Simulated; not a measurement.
# Cs2NaCrF6, r2SCAN: a self-consistent calculation at fixed positions

Program: an electronic-structure code (development build), plane waves with its own PAW datasets. The cell is a known structure type with other elements put in, then strained and with its atoms displaced. It was generated, and needn't be a real material.

## Input

Lengths are in Å, energies in eV and positions fractional. Keys for the starting density, mixing and convergence are left out.

```yaml
crystal:
  lattice:
    - [-0.00247, 4.339835, 4.326786]
    - [4.389331, 0.001734, 4.322582]
    - [4.385819, 4.332119, 0.005246]
  atoms:
    - { symbol: Cs, position: [0.23187, 0.284506, 0.252705] }
    - { symbol: Cs, position: [0.73704, 0.789402, 0.70221] }
    - { symbol: Na, position: [0.531312, 0.483335, 0.484009] }
    - { symbol: Cr, position: [0.977201, 0.025475, 0.993601] }
    - { symbol: F, position: [0.788124, 0.206464, 0.23819] }
    - { symbol: F, position: [0.211205, 0.797427, 0.236396] }
    - { symbol: F, position: [0.229875, 0.778499, 0.775522] }
    - { symbol: F, position: [0.74943, 0.253, 0.749505] }
    - { symbol: F, position: [0.211397, 0.227343, 0.788978] }
    - { symbol: F, position: [0.752534, 0.797087, 0.204937] }
kpoints:
  mp_grid: { grid: [4, 4, 4], shift: [0.5, 0.0, 0.5] }
magnetization:
  spin_polarized: false
scf:
  occupations: { method: fermi_dirac }
  lower_state_search: "off"
hamiltonian:
  pseudopotentials: { kind: paw }
  xc: r2scan
basis:
  ecutwfc: 500
```

## Result

- Free energy: -21112.1806 eV per cell, -2111.2181 eV per atom (its zero depends on the PAW datasets)
- Energy extrapolated to zero smearing: -21111.9779 eV per cell
- Valence electrons: 83
- k-points at the start of the run: 32
- Spin: not polarised

Electrons near each atom are the smooth valence density's integral over a sphere (radii in Å: Cs 1.40, Na 1.40, Cr 1.40, F 0.96). The spheres may overlap, only waves up to 11 Å⁻¹ are summed, and the values aren't ionic charges.

| Atom | Electrons |
|---|---|
| Cs 1 | 6.71 |
| Cs 2 | 6.73 |
| Na 3 | 8.37 |
| Cr 4 | 13.81 |
| F 5 | 6.76 |
| F 6 | 6.71 |
| F 7 | 6.71 |
| F 8 | 6.73 |
| F 9 | 6.74 |
| F 10 | 6.73 |

Long-wave Fourier components of the smooth valence density, as its integral over the cell times exp(-iG·r), in electrons:

| h k l | d, Å | Re | Im |
|---|---|---|---|
| 1 0 0 | 5.027 | 9.64 | 3.39 |
| 1 1 1 | 5.023 | 8.76 | 0.20 |
| 0 1 0 | 5.020 | 11.5 | -2.97 |
| 0 0 1 | 5.015 | 7.50 | -0.52 |
| 0 1 1 | 4.389 | 21.4 | -1.09 |
| 1 0 1 | 4.335 | 21.0 | -2.82 |
| 1 1 0 | 4.322 | 21.8 | -0.51 |
| 1 -1 0 | 3.086 | 11.6 | 2.98 |
| 1 1 2 | 3.082 | 11.0 | 3.45 |
| 1 2 1 | 3.080 | 12.0 | -3.29 |
| 1 0 -1 | 3.079 | 12.1 | -1.23 |
| 2 1 1 | 3.064 | 11.3 | -3.61 |
| 0 1 -1 | 3.057 | 11.9 | 0.12 |
| 1 -1 -1 | 2.641 | 0.41 | 5.70 |

This state isn't known to be the ground state.
